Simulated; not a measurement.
# TaMnN2, a composed functional: a self-consistent calculation at fixed positions

Program: an electronic-structure code (development build), plane waves with its own PAW datasets. The cell is a known structure type with other elements put in, at an estimated volume. It was generated, and needn't be a real material.

## Input

Lengths are in Å, energies in eV and positions fractional. Keys for the starting density, mixing and convergence are left out.

```yaml
crystal:
  lattice:
    - [3.163701, 0.0, 0.0]
    - [-1.581851, 2.73985, 0.0]
    - [0.0, -1.826563, 5.864015]
  atoms:
    - { symbol: Ta, position: [0.5, 0.0, 0.5] }
    - { symbol: Mn, position: [0.0, 0.0, 0.0], spin: 4.5 }
    - { symbol: "N", position: [0.119, 0.238, 0.357] }
    - { symbol: "N", position: [0.881, 0.762, 0.643] }
kpoints:
  mp_grid: { grid: [4, 4, 2], shift: [0, 0, 0] }
magnetization:
  spin_polarized: true
scf:
  occupations: { method: fermi_dirac, width: 0.0776 }
hamiltonian:
  pseudopotentials: { kind: paw }
  xc:
    exchange: hjs_pbesol
    correlation: pbesol
    exx: { coeff: 0.346, omega: 0.18 }
basis:
  ecutwfc: 420
```

## Result

The hybrid ran on the mesh above. Its free energy and density were then corrected to a 7×7×3 mesh, by adding the change that a PBEsol run showed between the two meshes.

- Free energy: -14495.8229 eV per cell, -3623.9557 eV per atom (its zero depends on the PAW datasets)
- Valence electrons: 38
- k-points at the start of the run: 14
- Spin: collinear
- Total spin moment of the cell: about 4.0 μB

Electrons near each atom are the smooth valence density's integral over a sphere (radii in Å: Ta 1.40, Mn 1.40, N 1.02). The spheres may overlap, only waves up to 11 Å⁻¹ are summed, and the values aren't ionic charges. The spin moments are the program's own, from other spheres that don't overlap.

| Atom | Electrons | Spin moment, μB |
|---|---|---|
| Ta 1 | 12.05 | -0.03 |
| Mn 2 | 14.10 | 3.83 |
| N 3 | 5.26 | -0.03 |
| N 4 | 5.26 | -0.03 |

Long-wave Fourier components of the smooth valence density, as its integral over the cell times exp(-iG·r), in electrons:

| h k l | d, Å | Re | Im |
|---|---|---|---|
| 0 0 1 | 5.864 | -2.87 | 0.00 |
| 0 0 2 | 2.932 | 14.9 | 0.00 |
| 0 1 -1 | 2.707 | 8.75 | 0.00 |
| 1 0 0 | 2.707 | 8.75 | 0.00 |
| 1 -1 0 | 2.707 | 8.75 | 0.00 |
| 0 1 0 | 2.616 | 15.3 | 0.00 |
| 1 0 -1 | 2.616 | 15.3 | 0.00 |
| 1 -1 1 | 2.616 | 15.3 | 0.00 |
| 0 1 -2 | 2.325 | 7.84 | 0.00 |
| 1 0 1 | 2.325 | 7.84 | 0.00 |
| 1 -1 -1 | 2.325 | 7.84 | 0.00 |
| 0 1 1 | 2.162 | 0.08 | 0.00 |
| 1 0 -2 | 2.162 | 0.08 | 0.00 |
| 1 -1 2 | 2.162 | 0.08 | 0.00 |

This state isn't known to be the ground state.
